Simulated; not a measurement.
# Hg2Se4, PBE: a self-consistent calculation at fixed positions

Program: an electronic-structure code (development build), plane waves with its own PAW datasets. The cell is a known structure type with other elements put in, then strained and with its atoms displaced. It was generated, and needn't be a real material.

## Input

Lengths are in Å, energies in eV and positions fractional. Keys for the starting density, mixing and convergence are left out.

```yaml
crystal:
  lattice:
    - [6.21671, -0.043664, 0.336475]
    - [-0.029927, 4.229948, -0.059751]
    - [0.268862, -0.120569, 8.508935]
  atoms:
    - { symbol: Hg, position: [0.054248, 0.24958, 0.21026] }
    - { symbol: Hg, position: [0.0033, 0.773564, 0.80584] }
    - { symbol: Se, position: [0.710977, 0.23488, 0.009745] }
    - { symbol: Se, position: [0.273163, 0.819466, 0.982868] }
    - { symbol: Se, position: [0.34965, 0.193758, 0.326855] }
    - { symbol: Se, position: [0.631311, 0.74387, 0.669595] }
kpoints:
  mp_grid: { grid: [3, 4, 2], shift: [0.5, 0.0, 0.0] }
magnetization:
  spin_polarized: false
scf:
  occupations: { method: fermi_dirac, width: 0.1263 }
  lower_state_search: "off"
hamiltonian:
  pseudopotentials: { kind: paw }
  xc: pbe
basis:
  ecutwfc: 420
```

## Result

- Free energy: -49499.2937 eV per cell, -8249.8823 eV per atom (its zero depends on the PAW datasets)
- Energy extrapolated to zero smearing: -49499.0917 eV per cell
- Valence electrons: 104
- k-points at the start of the run: 14
- Spin: not polarised

Electrons near each atom are the smooth valence density's integral over a sphere (radii in Å: Hg 1.40, Se 1.40). The spheres may overlap, only waves up to 11 Å⁻¹ are summed, and the values aren't ionic charges.

| Atom | Electrons |
|---|---|
| Hg 1 | 18.73 |
| Hg 2 | 18.60 |
| Se 3 | 14.63 |
| Se 4 | 14.87 |
| Se 5 | 15.05 |
| Se 6 | 14.62 |

Long-wave Fourier components of the smooth valence density, as its integral over the cell times exp(-iG·r), in electrons:

| h k l | d, Å | Re | Im |
|---|---|---|---|
| 0 0 1 | 8.480 | 26.8 | -0.02 |
| 1 0 0 | 6.203 | 10.3 | -7.61 |
| 1 0 1 | 5.223 | -9.03 | -2.02 |
| 1 0 -1 | 4.814 | 33.5 | -0.79 |
| 0 0 2 | 4.240 | -14.2 | 3.48 |
| 0 1 0 | 4.228 | 12.9 | -0.54 |
| 0 1 -1 | 3.826 | 56.2 | 1.33 |
| 0 1 1 | 3.743 | -45.0 | -2.03 |
| 1 0 2 | 3.648 | -1.30 | 9.11 |
| 1 -1 0 | 3.514 | -0.91 | -8.03 |
| 1 1 0 | 3.474 | -1.01 | -7.07 |
| 1 0 -2 | 3.369 | -34.8 | 1.27 |
| 1 -1 1 | 3.331 | -17.6 | -6.99 |
| 1 1 1 | 3.243 | 14.9 | 10.8 |

This state isn't known to be the ground state.
